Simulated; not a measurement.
# Pb3Se3Sb, r2SCAN: a self-consistent calculation at fixed positions

Program: an electronic-structure code (development build), plane waves with its own PAW datasets. The cell is a known structure type with other elements put in, at an estimated volume. It was generated, and needn't be a real material.

## Input

Lengths are in Å, energies in eV and positions fractional. Keys for the starting density, mixing and convergence are left out.

```yaml
crystal:
  lattice:
    - [5.007912, 2.891315, 2.399607]
    - [-5.007912, 2.891315, 2.399607]
    - [0.0, -5.782641, 2.399607]
  atoms:
    - { symbol: Pb, position: [0.2052, 0.2052, 0.5896] }
    - { symbol: Pb, position: [0.5896, 0.2052, 0.2052] }
    - { symbol: Pb, position: [0.2052, 0.5896, 0.2052] }
    - { symbol: Se, position: [0.6532, 0.6532, 0.0376] }
    - { symbol: Se, position: [0.0376, 0.6532, 0.6532] }
    - { symbol: Se, position: [0.6532, 0.0376, 0.6532] }
    - { symbol: Sb, position: [0.745, 0.745, 0.745] }
kpoints:
  mp_grid: { grid: [3, 3, 3], shift: [0.0, 0.0, 0.0] }
magnetization:
  spin_polarized: false
scf:
  occupations: { method: fermi_dirac, width: 0.0321 }
  lower_state_search: "off"
hamiltonian:
  pseudopotentials: { kind: paw }
  xc: r2scan
basis:
  ecutwfc: 500
```

## Result

- Free energy: -58693.6395 eV per cell, -8384.8056 eV per atom (its zero depends on the PAW datasets)
- Energy extrapolated to zero smearing: -58693.6337 eV per cell
- Valence electrons: 105
- k-points at the start of the run: 6
- Spin: not polarised

Electrons near each atom are the smooth valence density's integral over a sphere (radii in Å: Pb 1.40, Se 1.40, Sb 1.40). The spheres may overlap, only waves up to 11 Å⁻¹ are summed, and the values aren't ionic charges.

| Atom | Electrons |
|---|---|
| Pb 1 | 11.84 |
| Pb 2 | 11.84 |
| Pb 3 | 11.84 |
| Se 4 | 15.22 |
| Se 5 | 15.22 |
| Se 6 | 15.22 |
| Sb 7 | 13.70 |

Long-wave Fourier components of the smooth valence density, as its integral over the cell times exp(-iG·r), in electrons:

| h k l | d, Å | Re | Im |
|---|---|---|---|
| 0 0 1 | 5.540 | -6.08 | 16.6 |
| 0 1 0 | 5.540 | -6.08 | 16.6 |
| 1 0 0 | 5.540 | -6.08 | 16.6 |
| 0 1 -1 | 5.008 | -0.14 | 0.00 |
| 1 0 -1 | 5.008 | -0.14 | 0.00 |
| 1 -1 0 | 5.008 | -0.14 | 0.00 |
| 1 -1 1 | 3.715 | 10.7 | 9.95 |
| 1 -1 -1 | 3.715 | 10.7 | -9.95 |
| 1 1 -1 | 3.715 | 10.7 | 9.95 |
| 1 0 1 | 3.325 | -24.3 | 21.4 |
| 0 1 1 | 3.325 | -24.3 | 21.4 |
| 1 1 0 | 3.325 | -24.3 | 21.4 |
| 0 1 -2 | 2.984 | -4.98 | -2.48 |
| 1 0 -2 | 2.984 | -4.98 | -2.48 |

This state isn't known to be the ground state.
